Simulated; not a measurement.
# Al2Ti2Cu4, PBEsol: a self-consistent calculation at fixed positions

Program: an electronic-structure code (development build), plane waves with its own PAW datasets. The cell is strained, with displaced atoms. It was generated, and needn't be a real material.

## Input

Lengths are in Å, energies in eV and positions fractional. Keys for the starting density, mixing and convergence are left out.

```yaml
crystal:
  lattice:
    - [-3.170366, 0.095429, 3.165383]
    - [3.036005, 0.005641, 3.031023]
    - [-0.089788, 6.265225, 0.10107]
  atoms:
    - { symbol: Al, position: [0.985096, 0.002949, 0.014982] }
    - { symbol: Al, position: [0.495982, 0.50038, 0.498649] }
    - { symbol: Ti, position: [0.012226, 0.985927, 0.49603], spin: 1, spin_axis: [-0.03377, -0.00651, 0.99941] }
    - { symbol: Ti, position: [0.49995, 0.492922, 0.988565], spin: 1, spin_axis: [0.33508, 0.7954, 0.50504] }
    - { symbol: Cu, position: [0.00165, 0.497234, 0.23841], spin: 1, spin_axis: [0.09382, -0.96717, 0.23619] }
    - { symbol: Cu, position: [0.502003, 0.993896, 0.746477], spin: 1, spin_axis: [0.96577, 0.02313, -0.25836] }
    - { symbol: Cu, position: [0.998833, 0.512198, 0.751746], spin: 1, spin_axis: [0.84015, -0.43954, -0.31773] }
    - { symbol: Cu, position: [0.512387, 0.998281, 0.251359], spin: 1, spin_axis: [-0.63468, -0.10306, 0.76587] }
kpoints:
  mp_grid: { grid: [4, 4, 3], shift: [0.0, 0.5, 0.0] }
magnetization:
  noncollinear: true
  spin_orbit: false
scf:
  occupations: { method: fermi_dirac }
hamiltonian:
  pseudopotentials: { kind: paw }
  xc: pbesol
basis:
  ecutwfc: 420
```

## Result

- Free energy: -32353.6678 eV per cell, -4044.2085 eV per atom (its zero depends on the PAW datasets)
- Energy extrapolated to zero smearing: -32353.5816 eV per cell
- Valence electrons: 106
- k-points at the start of the run: 48
- Spin: spinor wavefunctions, with every site's spin moment under 0.01 μB

Electrons near each atom are the smooth valence density's integral over a sphere (radii in Å: Al 1.40, Ti 1.40, Cu 1.40). The spheres may overlap, only waves up to 11 Å⁻¹ are summed, and the values aren't ionic charges.

| Atom | Electrons |
|---|---|
| Al 1 | 2.12 |
| Al 2 | 2.07 |
| Ti 3 | 10.76 |
| Ti 4 | 10.79 |
| Cu 5 | 18.67 |
| Cu 6 | 18.65 |
| Cu 7 | 18.65 |
| Cu 8 | 18.68 |

Long-wave Fourier components of the smooth valence density, as the integral over the cell of the density times exp(-iG·r), in electrons:

| h k l | d, Å | Re | Im |
|---|---|---|---|
| 0 0 1 | 6.261 | 0.91 | 0.32 |
| 1 0 0 | 4.477 | 0.02 | 0.84 |
| 0 1 0 | 4.290 | 0.01 | 2.18 |
| 1 0 1 | 3.718 | -12.3 | -0.16 |
| 1 0 -1 | 3.570 | -13.5 | 1.63 |
| 0 1 1 | 3.543 | -18.1 | -2.04 |
| 0 1 -1 | 3.535 | -14.4 | -0.25 |
| 0 0 2 | 3.131 | -43.1 | -0.89 |
| 1 -1 0 | 3.100 | -43.1 | -0.25 |
| 1 1 0 | 3.095 | -43.0 | 2.02 |
| 1 1 1 | 2.810 | -0.56 | 0.51 |
| 1 -1 1 | 2.809 | 1.44 | 1.11 |
| 1 -1 -1 | 2.748 | -2.76 | 0.58 |
| 1 1 -1 | 2.740 | -0.98 | -0.01 |

This state isn't known to be the ground state.
